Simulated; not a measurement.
# Np2O4, r2SCAN: a self-consistent calculation at fixed positions

Program: an electronic-structure code (development build), plane waves with its own PAW datasets. The cell is a known structure type with other elements put in, at an estimated volume. It was generated, and needn't be a real material.

## Input

Lengths are in Å, energies in eV and positions fractional. Keys for the starting density, mixing and convergence are left out.

```yaml
crystal:
  lattice:
    - [2.75983242, 2.75983242, 0.0]
    - [-2.75983242, 2.75983242, 0.0]
    - [0.0, 0.0, 5.51966485]
  atoms:
    - { symbol: Np, position: [0.0, 0.0, 0.0], spin: 3.0 }
    - { symbol: Np, position: [0.5, 0.5, 0.5], spin: 3.0 }
    - { symbol: O, position: [0.5, 0.0, 0.25] }
    - { symbol: O, position: [0.0, 0.5, 0.75] }
    - { symbol: O, position: [0.5, 0.0, 0.75] }
    - { symbol: O, position: [0.0, 0.5, 0.25] }
kpoints:
  mp_grid: { grid: [5, 5, 3], shift: [0.0, 0.0, 0.5] }
magnetization:
  spin_polarized: true
scf:
  occupations: { method: gaussian, width: 0.0811 }
hamiltonian:
  pseudopotentials: { kind: paw }
  xc: r2scan
basis:
  ecutwfc: 500
```

## Result

- Free energy: -31430.0605 eV per cell, -5238.3434 eV per atom (its zero depends on the PAW datasets)
- Energy extrapolated to zero smearing: -31430.0605 eV per cell
- Valence electrons: 54
- k-points at the start of the run: 38 (the crystal's symmetry wasn't imposed)
- Spin: collinear
- Total spin moment of the cell: about 6.0 μB

Electrons near each atom are the smooth valence density's integral over a sphere (radii in Å: Np 1.40, O 0.95). The spheres may overlap, only waves up to 11 Å⁻¹ are summed, and the values aren't ionic charges. The spin moments are the program's own, from other spheres that don't overlap.

| Atom | Electrons | Spin moment, μB |
|---|---|---|
| Np 1 | 11.97 | 2.72 |
| Np 2 | 11.97 | 2.72 |
| O 3 | 5.73 | -0.03 |
| O 4 | 5.73 | -0.03 |
| O 5 | 5.73 | -0.03 |
| O 6 | 5.73 | -0.03 |

Long-wave Fourier components of the smooth valence density, as the integral over the cell of the density times exp(-iG·r), in electrons:

| h k l | d, Å | Re | Im |
|---|---|---|---|
| 0 1 1 | 3.187 | 14.1 | 0.00 |
| 0 1 -1 | 3.187 | 14.1 | 0.00 |
| 1 0 1 | 3.187 | 14.1 | 0.00 |
| 1 0 -1 | 3.187 | 14.1 | 0.00 |
| 0 0 2 | 2.760 | -5.79 | 0.00 |
| 1 1 0 | 2.760 | -5.79 | 0.00 |
| 1 -1 0 | 2.760 | -5.79 | 0.00 |
| 1 1 2 | 1.952 | 17.1 | 0.00 |
| 1 1 -2 | 1.952 | 17.1 | 0.00 |
| 1 -1 2 | 1.952 | 17.1 | 0.00 |
| 1 -1 -2 | 1.952 | 17.1 | 0.00 |
| 0 2 0 | 1.952 | 17.1 | 0.00 |
| 2 0 0 | 1.952 | 17.1 | 0.00 |
| 0 1 3 | 1.664 | 2.97 | 0.00 |

This state isn't known to be the ground state. An open f shell has many self-consistent states, and a run often ends in a higher one.
